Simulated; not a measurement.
# Sc6Sb2Fe, PBE: a self-consistent calculation at fixed positions

Program: an electronic-structure code (development build), plane waves with its own PAW datasets. The cell is strained, with displaced atoms. It was generated, and needn't be a real material.

## Input

Lengths are in Å, energies in eV and positions fractional. Keys for the starting density, mixing and convergence are left out.

```yaml
crystal:
  lattice:
    - [3.829727, 6.91885, -0.041733]
    - [-3.750522, 6.873121, -0.174352]
    - [0.068818, -0.064738, 4.119106]
  atoms:
    - { symbol: Sc, position: [0.248388, 0.777715, 0.999167] }
    - { symbol: Sc, position: [0.746562, 0.002987, 0.953743] }
    - { symbol: Sc, position: [0.027231, 0.211524, 0.040062] }
    - { symbol: Sb, position: [0.365778, 0.293892, 0.016882] }
    - { symbol: Sb, position: [0.684437, 0.706424, 0.963189] }
    - { symbol: Sc, position: [0.595839, 0.424703, 0.444879] }
    - { symbol: Sc, position: [0.410433, 0.948738, 0.486078] }
    - { symbol: Sc, position: [0.01494, 0.58499, 0.575726] }
    - { symbol: Fe, position: [0.981485, 0.03098, 0.441529] }
kpoints:
  mp_grid: { grid: [3, 3, 5], shift: [0.5, 0.0, 0.0] }
magnetization:
  spin_polarized: false
scf:
  occupations: { method: fermi_dirac }
  lower_state_search: "off"
hamiltonian:
  pseudopotentials: { kind: paw }
  xc: pbe
basis:
  ecutwfc: 420
```

## Result

- Free energy: -30266.9692 eV per cell, -3362.9966 eV per atom (its zero depends on the PAW datasets)
- Energy extrapolated to zero smearing: -30266.7935 eV per cell
- Valence electrons: 112
- k-points at the start of the run: 23
- Spin: not polarised

Electrons near each atom are the smooth valence density's integral over a sphere (radii in Å: Sc 1.40, Sb 1.40, Fe 1.40). The spheres may overlap, only waves up to 11 Å⁻¹ are summed, and the values aren't ionic charges.

| Atom | Electrons |
|---|---|
| Sc 1 | 9.54 |
| Sc 2 | 9.66 |
| Sc 3 | 9.62 |
| Sb 4 | 13.26 |
| Sb 5 | 13.37 |
| Sc 6 | 9.34 |
| Sc 7 | 9.53 |
| Sc 8 | 9.39 |
| Fe 9 | 15.58 |

Long-wave Fourier components of the smooth valence density, as its integral over the cell times exp(-iG·r), in electrons:

| h k l | d, Å | Re | Im |
|---|---|---|---|
| 1 1 0 | 6.893 | 3.30 | -2.99 |
| 1 0 0 | 6.675 | 3.61 | 1.74 |
| 0 1 0 | 6.605 | 13.4 | 0.62 |
| 0 0 1 | 4.116 | 10.2 | -2.91 |
| 2 1 0 | 3.951 | 13.2 | -3.87 |
| 1 2 0 | 3.907 | 20.3 | -10.9 |
| 1 -1 0 | 3.788 | 17.0 | 2.26 |
| 1 1 -1 | 3.584 | -9.72 | 15.4 |
| 0 1 -1 | 3.566 | 6.18 | 4.26 |
| 1 0 1 | 3.527 | -13.5 | -1.41 |
| 1 1 1 | 3.486 | -18.5 | -5.88 |
| 1 0 -1 | 3.480 | -6.75 | 0.03 |
| 2 2 0 | 3.446 | 10.0 | -6.19 |
| 0 1 1 | 3.424 | -10.6 | -4.57 |

This state isn't known to be the ground state.
